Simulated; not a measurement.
# Fe4Sn2Ti2CoPt2Cl, r2SCAN +U: a self-consistent calculation at fixed positions

Program: an electronic-structure code (development build), plane waves with its own PAW datasets. The cell is a stack of two films. It was generated, and needn't be a real material.

## Input

Lengths are in Å, energies in eV and positions fractional. Keys for the starting density, mixing and convergence are left out.

```yaml
crystal:
  lattice:
    - [4.300288, 0.164016, 0.020123]
    - [0.162479, 4.086282, 0.010623]
    - [0.052749, 0.02811, 11.067109]
  atoms:
    - { symbol: Fe, position: [0.602928, 0.867857, 0.072535] }
    - { symbol: Fe, position: [0.090779, 0.430105, 0.36512] }
    - { symbol: Fe, position: [0.107586, 0.415386, 0.055737] }
    - { symbol: Fe, position: [0.576605, 0.918264, 0.36293] }
    - { symbol: Sn, position: [0.07901, 0.919476, 0.194564] }
    - { symbol: Sn, position: [0.590384, 0.42971, 0.512406] }
    - { symbol: Ti, position: [0.540726, 0.386009, 0.209752] }
    - { symbol: Ti, position: [0.174386, 0.901593, 0.518621] }
    - { symbol: Co, position: [0.155441, 0.093283, 0.884112] }
    - { symbol: Pt, position: [0.125327, 0.553921, 0.719852] }
    - { symbol: Pt, position: [0.624919, 0.507312, 0.882988] }
    - { symbol: Cl, position: [0.65279, 0.011388, 0.728882] }
kpoints:
  mp_grid: { grid: [4, 5, 2], shift: [0.5, 0.5, 0.0] }
magnetization:
  spin_polarized: false
scf:
  occupations: { method: fermi_dirac }
  lower_state_search: "off"
hamiltonian:
  pseudopotentials: { kind: paw }
  xc: r2scan
  hubbard:
    projectors: all-electron-ortho-atomic
    sites:
      - { species: Co, l: d, u: 4.64, j: 0.9 }
      - { species: Fe, l: d, u: 7.54, j: 0.6 }
basis:
  ecutwfc: 500
```

## Result

- Free energy: -66287.7173 eV per cell, -5523.9764 eV per atom (its zero depends on the PAW datasets)
- Energy extrapolated to zero smearing: -66287.5731 eV per cell
- Valence electrons: 176
- k-points at the start of the run: 20
- Spin: not polarised

Electrons near each atom are the smooth valence density's integral over a sphere (radii in Å: Fe 1.40, Sn 1.40, Ti 1.40, Co 1.39, Pt 1.40, Cl 1.28). The spheres may overlap, only waves up to 11 Å⁻¹ are summed, and the values aren't ionic charges.

| Atom | Electrons |
|---|---|
| Fe 1 | 15.64 |
| Fe 2 | 15.69 |
| Fe 3 | 15.65 |
| Fe 4 | 15.80 |
| Sn 5 | 12.64 |
| Sn 6 | 12.48 |
| Ti 7 | 11.08 |
| Ti 8 | 10.92 |
| Co 9 | 16.37 |
| Pt 10 | 16.94 |
| Pt 11 | 16.89 |
| Cl 12 | 6.23 |

Eigenvalues of the Hubbard occupation matrices (for one spin):

- Fe 1 3d: 0.14 0.32 0.96 0.96 0.97
- Fe 2 3d: 0.11 0.48 0.94 0.95 0.95
- Fe 3 3d: 0.12 0.36 0.95 0.96 0.97
- Fe 4 3d: 0.16 0.47 0.92 0.93 0.96
- Co 9 3d: 0.45 0.61 0.95 0.96 0.98

Long-wave Fourier components of the smooth valence density, as its integral over the cell times exp(-iG·r), in electrons:

| h k l | d, Å | Re | Im |
|---|---|---|---|
| 0 0 1 | 11.067 | 12.0 | -10.7 |
| 0 0 2 | 5.533 | 2.87 | 14.8 |
| 1 0 0 | 4.290 | -0.01 | -14.5 |
| 0 1 0 | 4.077 | -12.6 | 0.77 |
| 1 0 1 | 4.013 | 8.42 | 8.04 |
| 1 0 -1 | 3.988 | -1.83 | -6.00 |
| 0 1 1 | 3.831 | 3.82 | -15.0 |
| 0 1 -1 | 3.820 | -0.61 | 5.33 |
| 0 0 3 | 3.689 | -8.03 | -14.6 |
| 1 0 2 | 3.406 | -8.04 | -1.12 |
| 1 0 -2 | 3.376 | -6.78 | 6.01 |
| 0 1 2 | 3.289 | 12.2 | -1.77 |
| 0 1 -2 | 3.275 | -10.2 | -1.65 |
| 1 1 0 | 3.077 | -15.3 | -8.24 |

This state isn't known to be the ground state.
